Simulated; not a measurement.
# Pt3S4Cs2, PBE: a self-consistent calculation at fixed positions

Program: an electronic-structure code (development build), plane waves with its own PAW datasets. The cell is strained, with displaced atoms. It was generated, and needn't be a real material.

## Input

Lengths are in Å, energies in eV and positions fractional. Keys for the starting density, mixing and convergence are left out.

```yaml
crystal:
  lattice:
    - [-5.570325, 0.008975, 3.262898]
    - [5.574152, -0.01211, 3.269402]
    - [-0.011289, 6.955888, 3.262814]
  atoms:
    - { symbol: Pt, position: [0.969708, 0.961418, 0.988929] }
    - { symbol: S, position: [0.730904, 0.070778, 0.224087] }
    - { symbol: S, position: [0.317976, 0.971667, 0.780671] }
    - { symbol: S, position: [0.976586, 0.281539, 0.772709] }
    - { symbol: S, position: [0.087107, 0.763336, 0.232169] }
    - { symbol: Pt, position: [0.041747, 0.522083, 0.990988] }
    - { symbol: Pt, position: [0.424666, 0.951787, 0.01426] }
    - { symbol: Cs, position: [0.591335, 0.668524, 0.691094] }
    - { symbol: Cs, position: [0.329722, 0.357446, 0.299764] }
kpoints:
  mp_grid: { grid: [4, 4, 3], shift: [0.5, 0.5, 0.5] }
magnetization:
  spin_polarized: false
scf:
  occupations: { method: fermi_dirac }
  lower_state_search: "off"
hamiltonian:
  pseudopotentials: { kind: paw }
  xc: pbe
basis:
  ecutwfc: 420
```

## Result

- Free energy: -52521.8247 eV per cell, -5835.7583 eV per atom (its zero depends on the PAW datasets)
- Energy extrapolated to zero smearing: -52521.7875 eV per cell
- Valence electrons: 96
- k-points at the start of the run: 24
- Spin: not polarised

Electrons near each atom are the smooth valence density's integral over a sphere (radii in Å: Pt 1.40, S 1.32, Cs 1.40). The spheres may overlap, only waves up to 11 Å⁻¹ are summed, and the values aren't ionic charges.

| Atom | Electrons |
|---|---|
| Pt 1 | 16.98 |
| S 2 | 5.20 |
| S 3 | 5.77 |
| S 4 | 5.30 |
| S 5 | 5.82 |
| Pt 6 | 16.93 |
| Pt 7 | 17.59 |
| Cs 8 | 6.71 |
| Cs 9 | 6.69 |

Long-wave Fourier components of the smooth valence density, as the integral over the cell of the density times exp(-iG·r), in electrons:

| h k l | d, Å | Re | Im |
|---|---|---|---|
| 0 0 1 | 6.957 | 47.1 | 0.40 |
| 1 -1 0 | 5.572 | -12.3 | 2.93 |
| 0 1 0 | 5.231 | 15.4 | 9.63 |
| 1 0 1 | 5.223 | 16.2 | -7.26 |
| 0 1 1 | 5.221 | 14.5 | 8.14 |
| 1 0 0 | 5.219 | 14.1 | -11.2 |
| 1 -1 1 | 4.357 | -20.3 | -1.29 |
| 1 -1 -1 | 4.341 | -15.4 | -3.65 |
| 0 1 -1 | 3.587 | 15.8 | 9.08 |
| 1 0 2 | 3.583 | 17.1 | 1.78 |
| 1 0 -1 | 3.579 | 17.3 | -7.13 |
| 0 1 2 | 3.577 | 14.5 | 7.13 |
| 0 0 2 | 3.479 | 17.9 | 0.95 |
| 1 1 1 | 3.266 | 8.02 | -0.32 |

This state isn't known to be the ground state.
